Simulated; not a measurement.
# Nb6Sb2, a composed functional: a self-consistent calculation at fixed positions

Program: an electronic-structure code (development build), plane waves with its own PAW datasets. The cell is strained, with displaced atoms. It was generated, and needn't be a real material.

## Input

Lengths are in Å, energies in eV and positions fractional. Keys for the starting density, mixing and convergence are left out.

```yaml
crystal:
  lattice:
    - [5.354121, -0.050251, 0.045114]
    - [-0.050251, 5.222678, 0.037849]
    - [0.045114, 0.037849, 5.192014]
  atoms:
    - { symbol: Nb, position: [0.27056, 0.006577, 0.503984] }
    - { symbol: Nb, position: [0.496936, 0.739279, 0.014837] }
    - { symbol: Nb, position: [0.756284, 0.004659, 0.493745] }
    - { symbol: Nb, position: [0.502674, 0.257845, 0.03032] }
    - { symbol: Nb, position: [0.985202, 0.528013, 0.740736] }
    - { symbol: Nb, position: [0.009232, 0.497388, 0.258519] }
    - { symbol: Sb, position: [0.002993, 0.979123, 0.021631] }
    - { symbol: Sb, position: [0.492779, 0.504781, 0.488192] }
kpoints:
  mp_grid: { grid: [4, 4, 4], shift: [0.5, 0.5, 0.0] }
magnetization:
  spin_polarized: false
scf:
  occupations: { method: fermi_dirac }
  lower_state_search: "off"
hamiltonian:
  pseudopotentials: { kind: paw }
  xc: { exchange: b88, correlation: pbe }
basis:
  ecutwfc: 420
```

## Result

- Free energy: -40414.3390 eV per cell, -5051.7924 eV per atom (its zero depends on the PAW datasets)
- Energy extrapolated to zero smearing: -40414.2642 eV per cell
- Valence electrons: 108
- k-points at the start of the run: 32
- Spin: not polarised

Electrons near each atom are the smooth valence density's integral over a sphere (radii in Å: Nb 1.40, Sb 1.40). The spheres may overlap, only waves up to 11 Å⁻¹ are summed, and the values aren't ionic charges.

| Atom | Electrons |
|---|---|
| Nb 1 | 11.52 |
| Nb 2 | 11.59 |
| Nb 3 | 11.52 |
| Nb 4 | 11.57 |
| Nb 5 | 11.54 |
| Nb 6 | 11.60 |
| Sb 7 | 13.45 |
| Sb 8 | 13.51 |

Long-wave Fourier components of the smooth valence density, as its integral over the cell times exp(-iG·r), in electrons:

| h k l | d, Å | Re | Im |
|---|---|---|---|
| 1 0 0 | 5.353 | -1.00 | -0.37 |
| 0 1 0 | 5.221 | -1.17 | 2.89 |
| 0 0 1 | 5.191 | -1.47 | -5.66 |
| 1 -1 0 | 3.774 | 4.14 | -2.40 |
| 1 0 1 | 3.759 | 2.99 | 1.89 |
| 0 1 1 | 3.709 | 1.46 | 1.19 |
| 1 1 0 | 3.702 | 4.35 | 2.51 |
| 1 0 -1 | 3.695 | 4.57 | -1.52 |
| 0 1 -1 | 3.654 | 5.90 | 2.13 |
| 1 -1 1 | 3.055 | 3.80 | -3.62 |
| 1 -1 -1 | 3.050 | -0.25 | -0.14 |
| 1 1 1 | 3.047 | 3.45 | -1.42 |
| 1 1 -1 | 2.983 | 1.45 | 2.67 |
| 2 0 0 | 2.676 | 28.1 | 2.86 |

This state isn't known to be the ground state.
